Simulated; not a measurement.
# Fe2Ti2O6, a composed functional: a self-consistent calculation at fixed positions

Program: an electronic-structure code (development build), plane waves with its own PAW datasets. The cell matches entry 9000910 of the Crystallography Open Database, at 1.028 times its volume per atom.

## Input

Lengths are in Å, energies in eV and positions fractional. Keys for the starting density, mixing and convergence are left out.

```yaml
crystal:
  lattice:
    - [2.59466648, 1.49803482, 4.78606249]
    - [-2.59466648, 1.49803482, 4.78606249]
    - [0.0, -2.99605955, 4.78606249]
  atoms:
    - { symbol: Fe, position: [0.35732, 0.35732, 0.35732] }
    - { symbol: Fe, position: [0.64268, 0.64268, 0.64268] }
    - { symbol: Ti, position: [0.14748, 0.14748, 0.14748] }
    - { symbol: Ti, position: [0.85252, 0.85252, 0.85252] }
    - { symbol: O, position: [0.56342, 0.95099, 0.21984] }
    - { symbol: O, position: [0.21984, 0.56342, 0.95099] }
    - { symbol: O, position: [0.95099, 0.21984, 0.56342] }
    - { symbol: O, position: [0.43658, 0.04901, 0.78016] }
    - { symbol: O, position: [0.78016, 0.43658, 0.04901] }
    - { symbol: O, position: [0.04901, 0.78016, 0.43658] }
kpoints:
  mp_grid: { grid: [4, 4, 4], shift: [0.0, 0.0, 0.0] }
magnetization:
  spin_polarized: false
scf:
  occupations: { method: fermi_dirac, width: 0.0196 }
  lower_state_search: "off"
hamiltonian:
  pseudopotentials: { kind: paw }
  xc: { exchange: { b88: 0.16, pbe: 0.84 }, correlation: pbesol }
basis:
  ecutwfc: 420
```

## Result

- Free energy: -17398.5551 eV per cell, -1739.8555 eV per atom (its zero depends on the PAW datasets)
- Energy extrapolated to zero smearing: -17398.5534 eV per cell
- Valence electrons: 92
- k-points at the start of the run: 14
- Spin: not polarised

Electrons near each atom are the smooth valence density's integral over a sphere (radii in Å: Fe 1.40, Ti 1.40, O 0.95). The spheres may overlap, only waves up to 11 Å⁻¹ are summed, and the values aren't ionic charges.

| Atom | Electrons |
|---|---|
| Fe 1 | 15.35 |
| Fe 2 | 15.35 |
| Ti 3 | 11.75 |
| Ti 4 | 11.75 |
| O 5 | 5.68 |
| O 6 | 5.68 |
| O 7 | 5.68 |
| O 8 | 5.68 |
| O 9 | 5.68 |
| O 10 | 5.68 |

Long-wave Fourier components of the smooth valence density, as its integral over the cell times exp(-iG·r), in electrons:

| h k l | d, Å | Re | Im |
|---|---|---|---|
| 1 1 1 | 4.786 | 3.84 | 0.00 |
| 0 0 1 | 4.289 | -3.49 | 0.00 |
| 0 1 0 | 4.289 | -3.49 | 0.00 |
| 1 0 0 | 4.289 | -3.49 | 0.00 |
| 0 1 1 | 3.809 | -13.4 | 0.00 |
| 1 0 1 | 3.809 | -13.4 | 0.00 |
| 1 1 0 | 3.809 | -13.4 | 0.00 |
| 1 1 2 | 2.805 | -28.9 | 0.00 |
| 1 2 1 | 2.805 | -28.9 | 0.00 |
| 2 1 1 | 2.805 | -28.9 | 0.00 |
| 0 1 -1 | 2.595 | 22.0 | 0.00 |
| 1 0 -1 | 2.595 | 22.0 | 0.00 |
| 1 -1 0 | 2.595 | 22.0 | 0.00 |
| 1 2 2 | 2.420 | 2.39 | 0.00 |

This state isn't known to be the ground state.
